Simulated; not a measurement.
# Li4In4S8, PBE: a self-consistent calculation at fixed positions

Program: an electronic-structure code (development build), plane waves with its own PAW datasets. The cell is strained, with displaced atoms. It was generated, and needn't be a real material.

## Input

Lengths are in Å, energies in eV and positions fractional. Keys for the starting density, mixing and convergence are left out.

```yaml
crystal:
  lattice:
    - [6.506254, -0.013643, 0.013363]
    - [-0.014514, 6.892507, -0.00108]
    - [0.016616, -0.001262, 8.051499]
  atoms:
    - { symbol: Li, position: [0.550005, 0.118502, 0.411192] }
    - { symbol: Li, position: [0.597081, 0.608928, 0.080829] }
    - { symbol: Li, position: [0.063242, 0.94408, 0.618417] }
    - { symbol: Li, position: [0.084525, 0.408507, 0.871287] }
    - { symbol: In, position: [0.071075, 0.414636, 0.353681] }
    - { symbol: In, position: [0.022007, 0.947833, 0.118953] }
    - { symbol: In, position: [0.621937, 0.590002, 0.620743] }
    - { symbol: In, position: [0.545117, 0.151443, 0.868242] }
    - { symbol: S, position: [0.164469, 0.595732, 0.120066] }
    - { symbol: S, position: [0.233289, 0.087174, 0.355138] }
    - { symbol: S, position: [0.704983, 0.418796, 0.872314] }
    - { symbol: S, position: [0.681107, 0.893999, 0.651384] }
    - { symbol: S, position: [0.65525, 0.366609, 0.359673] }
    - { symbol: S, position: [0.692725, 0.96552, 0.159882] }
    - { symbol: S, position: [0.18313, 0.543815, 0.598846] }
    - { symbol: S, position: [0.176565, 0.074781, 0.871874] }
kpoints:
  mp_grid: { grid: [3, 3, 3], shift: [0.0, 0.0, 0.0] }
magnetization:
  spin_polarized: false
scf:
  occupations: { method: fermi_dirac }
  lower_state_search: "off"
hamiltonian:
  pseudopotentials: { kind: paw }
  xc: pbe
basis:
  ecutwfc: 420
```

## Result

- Free energy: -30436.7596 eV per cell, -1902.2975 eV per atom (its zero depends on the PAW datasets)
- Energy extrapolated to zero smearing: -30436.7596 eV per cell
- Valence electrons: 112
- k-points at the start of the run: 14
- Spin: not polarised

Electrons near each atom are the smooth valence density's integral over a sphere (radii in Å: Li 1.40, In 1.40, S 1.32). The spheres may overlap, only waves up to 11 Å⁻¹ are summed, and the values aren't ionic charges.

| Atom | Electrons |
|---|---|
| Li 1 | 3.75 |
| Li 2 | 2.67 |
| Li 3 | 2.67 |
| Li 4 | 2.88 |
| In 5 | 11.65 |
| In 6 | 11.73 |
| In 7 | 11.66 |
| In 8 | 11.66 |
| S 9 | 5.39 |
| S 10 | 5.39 |
| S 11 | 5.66 |
| S 12 | 5.52 |
| S 13 | 5.33 |
| S 14 | 5.45 |
| S 15 | 5.38 |
| S 16 | 5.44 |

Long-wave Fourier components of the smooth valence density, as the integral over the cell of the density times exp(-iG·r), in electrons:

| h k l | d, Å | Re | Im |
|---|---|---|---|
| 0 0 1 | 8.051 | 0.78 | -1.10 |
| 0 1 0 | 6.893 | -0.94 | -8.71 |
| 1 0 0 | 6.506 | 1.77 | 4.14 |
| 0 1 -1 | 5.237 | 19.1 | 0.25 |
| 0 1 1 | 5.235 | 16.6 | -5.13 |
| 1 0 1 | 5.071 | -6.93 | -20.2 |
| 1 0 -1 | 5.050 | 12.8 | 19.9 |
| 1 -1 0 | 4.741 | 3.81 | -5.35 |
| 1 1 0 | 4.721 | -2.70 | 2.73 |
| 1 -1 1 | 4.091 | 5.26 | -5.92 |
| 1 -1 -1 | 4.080 | -7.76 | -10.7 |
| 1 1 1 | 4.078 | 12.7 | 8.51 |
| 1 1 -1 | 4.068 | 5.11 | 9.89 |
| 0 0 2 | 4.026 | -3.29 | 0.42 |

This state isn't known to be the ground state.
